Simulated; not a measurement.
# Li8K7Se8, a composed functional: a self-consistent calculation at fixed positions

Program: an electronic-structure code (development build), plane waves with its own PAW datasets. The cell is a crystal's, with a point defect. It was generated, and needn't be a real material. It carries a charge of -1 e.

## Input

Lengths are in Å, energies in eV and positions fractional. Keys for the starting density, mixing and convergence are left out.

```yaml
crystal:
  lattice:
    - [4.473603, 4.634696, -7.241179]
    - [0.002002, 9.176161, -0.056909]
    - [4.585687, -0.044614, 7.283267]
  atoms:
    - { symbol: Li, position: [0.368994, 0.442779, 0.373574] }
    - { symbol: Li, position: [0.377896, 0.939492, 0.375227] }
    - { symbol: Li, position: [0.876556, 0.177297, 0.88241] }
    - { symbol: Li, position: [0.877847, 0.686227, 0.873465] }
    - { symbol: Li, position: [0.136396, 0.299094, 0.132368] }
    - { symbol: Li, position: [0.119856, 0.805239, 0.123019] }
    - { symbol: Li, position: [0.630545, 0.063686, 0.627624] }
    - { symbol: Li, position: [0.628103, 0.569837, 0.624199] }
    - { symbol: K, position: [0.30037, 0.476704, 0.956525] }
    - { symbol: K, position: [0.313502, 0.968612, 0.949325] }
    - { symbol: K, position: [0.800954, 0.222538, 0.44104] }
    - { symbol: K, position: [0.793556, 0.732816, 0.444834] }
    - { symbol: K, position: [0.201429, 0.281574, 0.548111] }
    - { symbol: K, position: [0.191308, 0.779801, 0.552353] }
    - { symbol: K, position: [0.698152, 0.034461, 0.051723] }
    - { symbol: Se, position: [0.019802, 0.111497, 0.223299] }
    - { symbol: Se, position: [0.031605, 0.601824, 0.227705] }
    - { symbol: Se, position: [0.525476, 0.361316, 0.730962] }
    - { symbol: Se, position: [0.524647, 0.863449, 0.731341] }
    - { symbol: Se, position: [0.484784, 0.137467, 0.283817] }
    - { symbol: Se, position: [0.473323, 0.637562, 0.268039] }
    - { symbol: Se, position: [0.971988, 0.386879, 0.771232] }
    - { symbol: Se, position: [0.973306, 0.889855, 0.773401] }
kpoints:
  mp_grid: { grid: [3, 3, 3], shift: [0.5, 0.0, 0.5] }
magnetization:
  spin_polarized: false
scf:
  occupations: { method: fermi_dirac }
  lower_state_search: "off"
hamiltonian:
  pseudopotentials: { kind: paw }
  xc: { exchange: r2scan, correlation: pbesol }
total_charge: -1
basis:
  ecutwfc: 500
```

## Result

- Free energy: -56366.1910 eV per cell, -2450.7040 eV per atom (its zero depends on the PAW datasets)
- Energy extrapolated to zero smearing: -56366.1910 eV per cell
- Valence electrons: 216
- k-points at the start of the run: 14
- Spin: not polarised

Electrons near each atom are the smooth valence density's integral over a sphere (radii in Å: Li 1.40, K 1.40, Se 1.40). The spheres may overlap, only waves up to 11 Å⁻¹ are summed, and the values aren't ionic charges.

| Atom | Electrons |
|---|---|
| Li 1 | 2.66 |
| Li 2 | 2.59 |
| Li 3 | 2.63 |
| Li 4 | 2.60 |
| Li 5 | 2.59 |
| Li 6 | 2.64 |
| Li 7 | 2.67 |
| Li 8 | 2.59 |
| K 9 | 7.85 |
| K 10 | 7.85 |
| K 11 | 7.85 |
| K 12 | 7.84 |
| K 13 | 7.85 |
| K 14 | 7.85 |
| K 15 | 7.85 |
| Se 16 | 15.10 |
| Se 17 | 15.11 |
| Se 18 | 15.09 |
| Se 19 | 15.10 |
| Se 20 | 15.13 |
| Se 21 | 15.08 |
| Se 22 | 15.10 |
| Se 23 | 15.14 |

Long-wave Fourier components of the smooth valence density, as the integral over the cell of the density times exp(-iG·r), in electrons:

| h k l | d, Å | Re | Im |
|---|---|---|---|
| 1 1 0 | 7.888 | -0.17 | 9.72 |
| 0 1 0 | 7.838 | 8.04 | -2.11 |
| 0 0 1 | 7.735 | -6.80 | 1.59 |
| 1 0 0 | 7.628 | 1.62 | -6.05 |
| 1 0 -1 | 7.247 | 23.2 | -5.96 |
| 1 1 -1 | 6.302 | -2.49 | 6.14 |
| 0 1 1 | 6.234 | 4.77 | -1.46 |
| 0 1 -1 | 4.985 | 6.78 | 0.53 |
| 1 1 1 | 4.976 | 4.00 | 4.36 |
| 2 1 -1 | 4.741 | -5.24 | -3.64 |
| 1 -1 -1 | 4.691 | -7.86 | 4.73 |
| 1 2 0 | 4.588 | 3.44 | -6.68 |
| 1 0 1 | 4.529 | -1.80 | -6.62 |
| 2 1 0 | 4.461 | -3.94 | -2.46 |

This state isn't known to be the ground state.
